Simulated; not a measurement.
# Pb2Tl4Zr2Se7, r2SCAN: a self-consistent calculation at fixed positions

Program: an electronic-structure code (development build), plane waves with its own PAW datasets. The cell is a crystal's, with a point defect. It was generated, and needn't be a real material.

## Input

Lengths are in Å, energies in eV and positions fractional. Keys for the starting density, mixing and convergence are left out.

```yaml
crystal:
  lattice:
    - [-0.058378, 8.18882, 0.055308]
    - [7.839243, -4.149214, -0.057714]
    - [2.269827, -0.059058, -6.546859]
  atoms:
    - { symbol: Pb, position: [0.63281, 0.009529, 0.742623] }
    - { symbol: Pb, position: [0.367416, 0.996347, 0.253536] }
    - { symbol: Tl, position: [0.624258, 0.50261, 0.766739] }
    - { symbol: Tl, position: [0.131268, 0.50849, 0.739431] }
    - { symbol: Tl, position: [0.378406, 0.501161, 0.220341] }
    - { symbol: Tl, position: [0.87249, 0.496516, 0.276139] }
    - { symbol: Zr, position: [0.120317, 0.001552, 0.748336] }
    - { symbol: Zr, position: [0.880062, 0.004484, 0.255062] }
    - { symbol: Se, position: [0.203669, 0.198992, 0.994079] }
    - { symbol: Se, position: [0.009264, 0.799601, 0.501691] }
    - { symbol: Se, position: [0.793729, 0.809228, 0.995983] }
    - { symbol: Se, position: [0.005149, 0.205025, 0.502783] }
    - { symbol: Se, position: [0.45348, 0.215154, 0.53751] }
    - { symbol: Se, position: [0.233474, 0.783459, 0.959154] }
    - { symbol: Se, position: [0.772961, 0.215374, 0.028239] }
kpoints:
  mp_grid: { grid: [3, 3, 3], shift: [0.5, 0.5, 0.0] }
magnetization:
  spin_polarized: false
scf:
  occupations: { method: gaussian, width: 0.0177 }
  lower_state_search: "off"
hamiltonian:
  pseudopotentials: { kind: paw }
  xc: r2scan
basis:
  ecutwfc: 500
```

## Result

- Free energy: -116424.4605 eV per cell, -7761.6307 eV per atom (its zero depends on the PAW datasets)
- Energy extrapolated to zero smearing: -116424.4605 eV per cell
- Valence electrons: 216
- k-points at the start of the run: 14
- Spin: not polarised

Electrons near each atom are the smooth valence density's integral over a sphere (radii in Å: Pb 1.40, Tl 1.40, Zr 1.40, Se 1.40). The spheres may overlap, only waves up to 11 Å⁻¹ are summed, and the values aren't ionic charges.

| Atom | Electrons |
|---|---|
| Pb 1 | 11.92 |
| Pb 2 | 11.89 |
| Tl 3 | 11.19 |
| Tl 4 | 11.21 |
| Tl 5 | 11.19 |
| Tl 6 | 11.20 |
| Zr 7 | 10.07 |
| Zr 8 | 9.92 |
| Se 9 | 15.18 |
| Se 10 | 15.20 |
| Se 11 | 15.17 |
| Se 12 | 15.21 |
| Se 13 | 15.14 |
| Se 14 | 15.13 |
| Se 15 | 15.13 |

Long-wave Fourier components of the smooth valence density, as its integral over the cell times exp(-iG·r), in electrons:

| h k l | d, Å | Re | Im |
|---|---|---|---|
| 0 1 0 | 7.369 | 27.9 | -15.1 |
| 1 -1 0 | 7.185 | 8.73 | -13.4 |
| 1 0 0 | 7.130 | 25.2 | -5.71 |
| 0 0 1 | 6.538 | 13.7 | 6.17 |
| 0 1 1 | 5.969 | -0.25 | 14.5 |
| 1 -1 -1 | 5.315 | -4.48 | 16.3 |
| 1 0 1 | 5.221 | -3.24 | 1.32 |
| 1 0 -1 | 4.497 | -10.4 | 6.15 |
| 1 -1 1 | 4.466 | -0.87 | 15.6 |
| 0 1 -1 | 4.243 | 4.71 | 11.1 |
| 1 -2 0 | 4.229 | -14.8 | -0.53 |
| 1 1 0 | 4.196 | 6.55 | 10.8 |
| 1 -2 -1 | 4.146 | 10.0 | -1.81 |
| 2 -1 0 | 4.094 | -4.06 | 12.1 |

This state isn't known to be the ground state.
